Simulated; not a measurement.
# H2YCuO8, a composed functional: a self-consistent calculation at fixed positions

Program: an electronic-structure code (development build), plane waves with its own PAW datasets. The cell is a known structure type with other elements put in, then strained and with its atoms displaced. It was generated, and needn't be a real material.

## Input

Lengths are in Å, energies in eV and positions fractional. Keys for the starting density, mixing and convergence are left out.

```yaml
crystal:
  lattice:
    - [5.629598, -0.111647, 0.043962]
    - [-2.229611, 5.671418, 0.036714]
    - [-0.161972, -2.111865, 4.109566]
  atoms:
    - { symbol: H, position: [0.042659, 0.631513, 0.406213] }
    - { symbol: H, position: [0.368826, 0.571084, 0.881798] }
    - { symbol: "Y", position: [0.75576, 0.085052, 0.702646] }
    - { symbol: Cu, position: [0.188788, 0.087496, 0.121089] }
    - { symbol: O, position: [0.921977, 0.8437, 0.597341] }
    - { symbol: O, position: [0.817355, 0.381229, 0.090791] }
    - { symbol: O, position: [0.406383, 0.796931, 0.67177] }
    - { symbol: O, position: [0.277524, 0.418495, 0.096155] }
    - { symbol: O, position: [0.012414, 0.389441, 0.589159] }
    - { symbol: O, position: [0.230936, 0.831736, 0.212624] }
    - { symbol: O, position: [0.48528, 0.354443, 0.654181] }
    - { symbol: O, position: [0.6989, 0.846016, 0.088947] }
kpoints:
  mp_grid: { grid: [4, 4, 4], shift: [0.5, 0.5, 0.5] }
magnetization:
  spin_polarized: false
scf:
  occupations: { method: fermi_dirac }
  lower_state_search: "off"
hamiltonian:
  pseudopotentials: { kind: paw }
  xc: { exchange: b88, correlation: lyp }
basis:
  ecutwfc: 420
```

## Result

- Free energy: -15056.1277 eV per cell, -1254.6773 eV per atom (its zero depends on the PAW datasets)
- Energy extrapolated to zero smearing: -15055.8550 eV per cell
- Valence electrons: 80
- k-points at the start of the run: 32
- Spin: not polarised

Electrons near each atom are the smooth valence density's integral over a sphere (radii in Å: H 0.66, Y 1.40, Cu 1.40, O 0.95). The spheres may overlap, only waves up to 11 Å⁻¹ are summed, and the values aren't ionic charges.

| Atom | Electrons |
|---|---|
| H 1 | 0.37 |
| H 2 | 0.37 |
| Y 3 | 9.89 |
| Cu 4 | 18.48 |
| O 5 | 5.48 |
| O 6 | 5.49 |
| O 7 | 5.37 |
| O 8 | 5.31 |
| O 9 | 5.33 |
| O 10 | 5.31 |
| O 11 | 5.21 |
| O 12 | 5.26 |

Long-wave Fourier components of the smooth valence density, as its integral over the cell times exp(-iG·r), in electrons:

| h k l | d, Å | Re | Im |
|---|---|---|---|
| 1 0 0 | 5.085 | 7.40 | -10.2 |
| 0 1 0 | 5.028 | 14.3 | -7.25 |
| 1 -1 0 | 4.732 | 7.10 | 0.94 |
| 0 1 -1 | 4.266 | 7.06 | -1.61 |
| 0 0 1 | 4.131 | 9.64 | -3.12 |
| 1 0 -1 | 3.593 | 16.9 | -2.76 |
| 1 -1 1 | 3.539 | -2.13 | -12.2 |
| 1 1 -1 | 3.052 | 11.6 | -17.5 |
| 1 1 0 | 2.991 | 0.94 | -8.42 |
| 1 0 1 | 2.923 | -14.2 | -15.3 |
| 1 -2 1 | 2.866 | 7.36 | -11.5 |
| 1 -1 -1 | 2.810 | 18.9 | 3.46 |
| 2 -1 0 | 2.805 | -9.74 | -13.8 |
| 1 -2 0 | 2.776 | 13.2 | -0.54 |

This state isn't known to be the ground state.
